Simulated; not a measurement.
# Hg2Y2Cd2, PBE: a self-consistent calculation at fixed positions

Program: an electronic-structure code (development build), plane waves with its own PAW datasets. The cell is a known structure type with other elements put in, then strained and with its atoms displaced. It was generated, and needn't be a real material.

## Input

Lengths are in Å, energies in eV and positions fractional. Keys for the starting density, mixing and convergence are left out.

```yaml
crystal:
  lattice:
    - [4.803668, -0.14457, -0.108211]
    - [-2.527035, 4.241607, 0.138816]
    - [-0.162394, 0.146792, 6.728409]
  atoms:
    - { symbol: Hg, position: [0.339383, 0.69278, 0.277473] }
    - { symbol: Hg, position: [0.613459, 0.307669, 0.753533] }
    - { symbol: "Y", position: [0.953888, 0.016121, 0.981898] }
    - { symbol: "Y", position: [0.990865, 0.045499, 0.502165] }
    - { symbol: Cd, position: [0.354857, 0.725883, 0.763125] }
    - { symbol: Cd, position: [0.672872, 0.343999, 0.231787] }
kpoints:
  mp_grid: { grid: [5, 4, 3], shift: [0.0, 0.5, 0.5] }
magnetization:
  spin_polarized: false
scf:
  occupations: { method: fermi_dirac }
  lower_state_search: "off"
hamiltonian:
  pseudopotentials: { kind: paw }
  xc: pbe
basis:
  ecutwfc: 420
```

## Result

- Free energy: -51834.2988 eV per cell, -8639.0498 eV per atom (its zero depends on the PAW datasets)
- Energy extrapolated to zero smearing: -51834.2275 eV per cell
- Valence electrons: 102
- k-points at the start of the run: 30
- Spin: not polarised

Electrons near each atom are the smooth valence density's integral over a sphere (radii in Å: Hg 1.40, Y 1.40, Cd 1.40). The spheres may overlap, only waves up to 11 Å⁻¹ are summed, and the values aren't ionic charges.

| Atom | Electrons |
|---|---|
| Hg 1 | 18.76 |
| Hg 2 | 18.84 |
| Y 3 | 8.92 |
| Y 4 | 8.90 |
| Cd 5 | 19.04 |
| Cd 6 | 18.91 |

Long-wave Fourier components of the smooth valence density, as its integral over the cell times exp(-iG·r), in electrons:

| h k l | d, Å | Re | Im |
|---|---|---|---|
| 0 0 1 | 6.719 | 0.84 | 1.48 |
| 1 -1 0 | 4.263 | -20.1 | 0.52 |
| 0 1 0 | 4.161 | -8.35 | -0.20 |
| 1 0 0 | 4.052 | -23.1 | 0.98 |
| 1 -1 -1 | 3.702 | -0.88 | -3.81 |
| 0 1 1 | 3.603 | -0.75 | 5.09 |
| 1 -1 1 | 3.505 | -0.15 | -1.45 |
| 1 0 -1 | 3.499 | -4.36 | 8.82 |
| 0 1 -1 | 3.476 | 0.46 | -8.23 |
| 1 0 1 | 3.442 | 2.85 | -0.51 |
| 0 0 2 | 3.360 | -43.3 | 5.51 |
| 1 -1 -2 | 2.720 | 40.1 | 8.90 |
| 0 1 2 | 2.667 | 17.4 | -2.50 |
| 1 0 -2 | 2.610 | 28.4 | 3.47 |

This state isn't known to be the ground state.
